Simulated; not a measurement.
# La2Ru2GaC, r2SCAN: a self-consistent calculation at fixed positions

Program: an electronic-structure code (development build), plane waves with its own PAW datasets. The cell is a known structure type with other elements put in, at an estimated volume. It was generated, and needn't be a real material.

## Input

Lengths are in Å, energies in eV and positions fractional. Keys for the starting density, mixing and convergence are left out.

```yaml
crystal:
  lattice:
    - [-2.125056, 3.106297, 4.617214]
    - [4.250112, 0.0, 0.0]
    - [2.125056, 3.106297, -4.617214]
  atoms:
    - { symbol: La, position: [0.18923, 0.68923, 0.81077] }
    - { symbol: La, position: [0.81077, 0.31077, 0.18923] }
    - { symbol: Ru, position: [0.29332, 0.0, 0.29332] }
    - { symbol: Ru, position: [0.70668, 0.0, 0.70668] }
    - { symbol: Ga, position: [0.5, 0.5, 0.5] }
    - { symbol: C, position: [0.0, 0.0, 0.0] }
kpoints:
  mp_grid: { grid: [4, 5, 4], shift: [0.0, 0.5, 0.0] }
magnetization:
  spin_polarized: false
scf:
  occupations: { method: gaussian, width: 0.0164 }
  lower_state_search: "off"
hamiltonian:
  pseudopotentials: { kind: paw }
  xc: r2scan
basis:
  ecutwfc: 500
```

## Result

- Free energy: -28355.2229 eV per cell, -4725.8705 eV per atom (its zero depends on the PAW datasets)
- Energy extrapolated to zero smearing: -28355.2222 eV per cell
- Valence electrons: 71
- k-points at the start of the run: 27
- Spin: not polarised

Electrons near each atom are the smooth valence density's integral over a sphere (radii in Å: La 1.40, Ru 1.40, Ga 1.40, C 1.06). The spheres may overlap, only waves up to 11 Å⁻¹ are summed, and the values aren't ionic charges.

| Atom | Electrons |
|---|---|
| La 1 | 8.22 |
| La 2 | 8.22 |
| Ru 3 | 15.71 |
| Ru 4 | 15.71 |
| Ga 5 | 12.43 |
| C 6 | 4.18 |

Long-wave Fourier components of the smooth valence density, as its integral over the cell times exp(-iG·r), in electrons:

| h k l | d, Å | Re | Im |
|---|---|---|---|
| 0 0 1 | 5.155 | -9.58 | 0.00 |
| 1 0 0 | 5.155 | -9.58 | 0.00 |
| 1 0 -1 | 4.617 | 30.2 | 0.00 |
| 0 1 0 | 3.861 | 11.8 | 0.00 |
| 1 -1 -1 | 3.861 | 11.8 | 0.00 |
| 0 1 1 | 3.508 | -3.46 | 0.00 |
| 1 -1 0 | 3.508 | -3.46 | 0.00 |
| 1 0 1 | 3.106 | 2.93 | 0.00 |
| 0 1 -1 | 2.793 | 11.2 | 0.00 |
| 1 1 0 | 2.793 | 11.2 | 0.00 |
| 1 -1 -2 | 2.793 | 11.2 | 0.00 |
| 2 -1 -1 | 2.793 | 11.2 | 0.00 |
| 1 0 -2 | 2.758 | -17.4 | 0.00 |
| 2 0 -1 | 2.758 | -17.4 | 0.00 |

This state isn't known to be the ground state.
